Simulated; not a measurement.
# H8Ca4, RPBE: a self-consistent calculation at fixed positions

Program: an electronic-structure code (development build), plane waves with its own PAW datasets. The cell is strained, with displaced atoms. It was generated, and needn't be a real material.

## Input

Lengths are in Å, energies in eV and positions fractional. Keys for the starting density, mixing and convergence are left out.

```yaml
crystal:
  lattice:
    - [6.058702, -0.056842, -0.050391]
    - [-0.034355, 3.60929, 0.024523]
    - [-0.057629, 0.046402, 6.827584]
  atoms:
    - { symbol: H, position: [0.367462, 0.29451, 0.451508] }
    - { symbol: H, position: [0.129538, 0.768955, 0.904032] }
    - { symbol: H, position: [0.85372, 0.226418, 0.075334] }
    - { symbol: H, position: [0.632811, 0.74844, 0.593239] }
    - { symbol: Ca, position: [0.225201, 0.241086, 0.102266] }
    - { symbol: Ca, position: [0.26029, 0.739219, 0.626295] }
    - { symbol: Ca, position: [0.736149, 0.278883, 0.387281] }
    - { symbol: Ca, position: [0.746572, 0.794146, 0.904641] }
    - { symbol: H, position: [0.961014, 0.236337, 0.675347] }
    - { symbol: H, position: [0.53567, 0.746276, 0.161228] }
    - { symbol: H, position: [0.499128, 0.231741, 0.846216] }
    - { symbol: H, position: [0.026752, 0.748777, 0.31579] }
kpoints:
  mp_grid: { grid: [3, 5, 3], shift: [0.0, 0.0, 0.0] }
magnetization:
  spin_polarized: false
scf:
  occupations: { method: methfessel_paxton, width: 0.0235 }
  lower_state_search: "off"
hamiltonian:
  pseudopotentials: { kind: paw }
  xc: rpbe
basis:
  ecutwfc: 420
```

## Result

- Free energy: -7418.3444 eV per cell, -618.1954 eV per atom (its zero depends on the PAW datasets)
- Energy extrapolated to zero smearing: -7418.3444 eV per cell
- Valence electrons: 48
- k-points at the start of the run: 23
- Spin: not polarised

Electrons near each atom are the smooth valence density's integral over a sphere (radii in Å: H 0.66, Ca 1.40). The spheres may overlap, only waves up to 11 Å⁻¹ are summed, and the values aren't ionic charges.

| Atom | Electrons |
|---|---|
| H 1 | 0.68 |
| H 2 | 0.70 |
| H 3 | 0.70 |
| H 4 | 0.68 |
| Ca 5 | 8.40 |
| Ca 6 | 8.46 |
| Ca 7 | 8.41 |
| Ca 8 | 8.51 |
| H 9 | 0.63 |
| H 10 | 0.65 |
| H 11 | 0.65 |
| H 12 | 0.63 |

Long-wave Fourier components of the smooth valence density, as the integral over the cell of the density times exp(-iG·r), in electrons:

| h k l | d, Å | Re | Im |
|---|---|---|---|
| 0 0 1 | 6.826 | 1.58 | 0.58 |
| 1 0 0 | 6.057 | -0.23 | 0.48 |
| 1 0 -1 | 4.569 | 0.59 | 0.93 |
| 1 0 1 | 4.494 | 3.48 | -0.64 |
| 0 1 0 | 3.609 | 0.67 | -0.08 |
| 0 0 2 | 3.413 | 5.10 | -0.50 |
| 0 1 1 | 3.208 | -10.3 | 1.67 |
| 0 1 -1 | 3.173 | 16.5 | -1.08 |
| 1 -1 0 | 3.126 | 0.07 | 1.66 |
| 1 1 0 | 3.075 | 0.78 | -0.01 |
| 2 0 0 | 3.029 | -19.7 | -2.49 |
| 1 0 -2 | 2.995 | 18.8 | 2.09 |
| 1 0 2 | 2.953 | -19.4 | 0.36 |
| 1 -1 -1 | 2.864 | 16.3 | 3.01 |

This state isn't known to be the ground state.
